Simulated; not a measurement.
# O10Sr2CsTa3, a composed functional: a self-consistent calculation at fixed positions

Program: an electronic-structure code (development build), plane waves with its own PAW datasets. The cell is strained, with displaced atoms. It was generated, and needn't be a real material.

## Input

Lengths are in Å, energies in eV and positions fractional. Keys for the starting density, mixing and convergence are left out.

```yaml
crystal:
  lattice:
    - [3.997845, -0.002978, -0.004247]
    - [-0.002978, 3.969529, 0.000779]
    - [-0.016921, 0.003105, 15.800895]
  atoms:
    - { symbol: O, position: [0.987974, 0.519929, 0.248791] }
    - { symbol: O, position: [0.488448, 0.022522, 0.266226] }
    - { symbol: O, position: [0.98915, 0.522143, 0.755832] }
    - { symbol: O, position: [0.491333, 0.991606, 0.745863] }
    - { symbol: Sr, position: [0.491529, 0.492358, 0.151929] }
    - { symbol: Sr, position: [0.509226, 0.485016, 0.855839] }
    - { symbol: O, position: [0.951069, 0.979485, 0.389121] }
    - { symbol: O, position: [0.973817, 0.996342, 0.602933] }
    - { symbol: Cs, position: [0.526608, 0.477314, 0.503585] }
    - { symbol: Ta, position: [0.026662, 0.967036, 0.278088] }
    - { symbol: Ta, position: [0.982571, 0.99618, 0.716305] }
    - { symbol: O, position: [0.996571, 0.995095, 0.121965] }
    - { symbol: O, position: [0.017135, 0.985259, 0.871666] }
    - { symbol: O, position: [0.998988, 0.491227, 0.995695] }
    - { symbol: O, position: [0.476495, 0.01109, 0.998427] }
    - { symbol: Ta, position: [0.027087, 0.982037, 0.005975] }
kpoints:
  mp_grid: { grid: [5, 5, 2], shift: [0.0, 0.0, 0.0] }
magnetization:
  spin_polarized: false
scf:
  occupations: { method: fermi_dirac }
  lower_state_search: "off"
hamiltonian:
  pseudopotentials: { kind: paw }
  xc: { exchange: r2scan, correlation: pbe }
basis:
  ecutwfc: 500
```

## Result

- Free energy: -48331.1651 eV per cell, -3020.6978 eV per atom (its zero depends on the PAW datasets)
- Energy extrapolated to zero smearing: -48331.1651 eV per cell
- Valence electrons: 128
- k-points at the start of the run: 26
- Spin: not polarised

Electrons near each atom are the smooth valence density's integral over a sphere (radii in Å: O 0.95, Sr 1.40, Cs 1.40, Ta 1.40). The spheres may overlap, only waves up to 11 Å⁻¹ are summed, and the values aren't ionic charges.

| Atom | Electrons |
|---|---|
| O 1 | 5.88 |
| O 2 | 5.85 |
| O 3 | 5.79 |
| O 4 | 5.79 |
| Sr 5 | 8.03 |
| Sr 6 | 8.02 |
| O 7 | 5.76 |
| O 8 | 5.77 |
| Cs 9 | 6.69 |
| Ta 10 | 12.19 |
| Ta 11 | 11.67 |
| O 12 | 5.84 |
| O 13 | 5.70 |
| O 14 | 5.83 |
| O 15 | 5.87 |
| Ta 16 | 12.17 |

Long-wave Fourier components of the smooth valence density, as the integral over the cell of the density times exp(-iG·r), in electrons:

| h k l | d, Å | Re | Im |
|---|---|---|---|
| 0 0 1 | 15.801 | 21.1 | -0.37 |
| 0 0 2 | 7.900 | -16.1 | 0.26 |
| 0 0 3 | 5.267 | 10.1 | 1.23 |
| 1 0 0 | 3.998 | 28.6 | 0.22 |
| 0 1 0 | 3.970 | 28.8 | 3.07 |
| 0 0 4 | 3.950 | 25.1 | -3.01 |
| 1 0 -1 | 3.878 | 4.53 | -4.79 |
| 1 0 1 | 3.874 | 0.73 | -5.10 |
| 0 1 1 | 3.850 | 1.36 | -0.19 |
| 0 1 -1 | 3.849 | -0.20 | 0.18 |
| 1 0 -2 | 3.570 | -5.10 | 0.94 |
| 1 0 2 | 3.564 | -4.89 | -1.86 |
| 0 1 2 | 3.547 | -5.64 | -3.26 |
| 0 1 -2 | 3.546 | -3.92 | -1.84 |

This state isn't known to be the ground state.
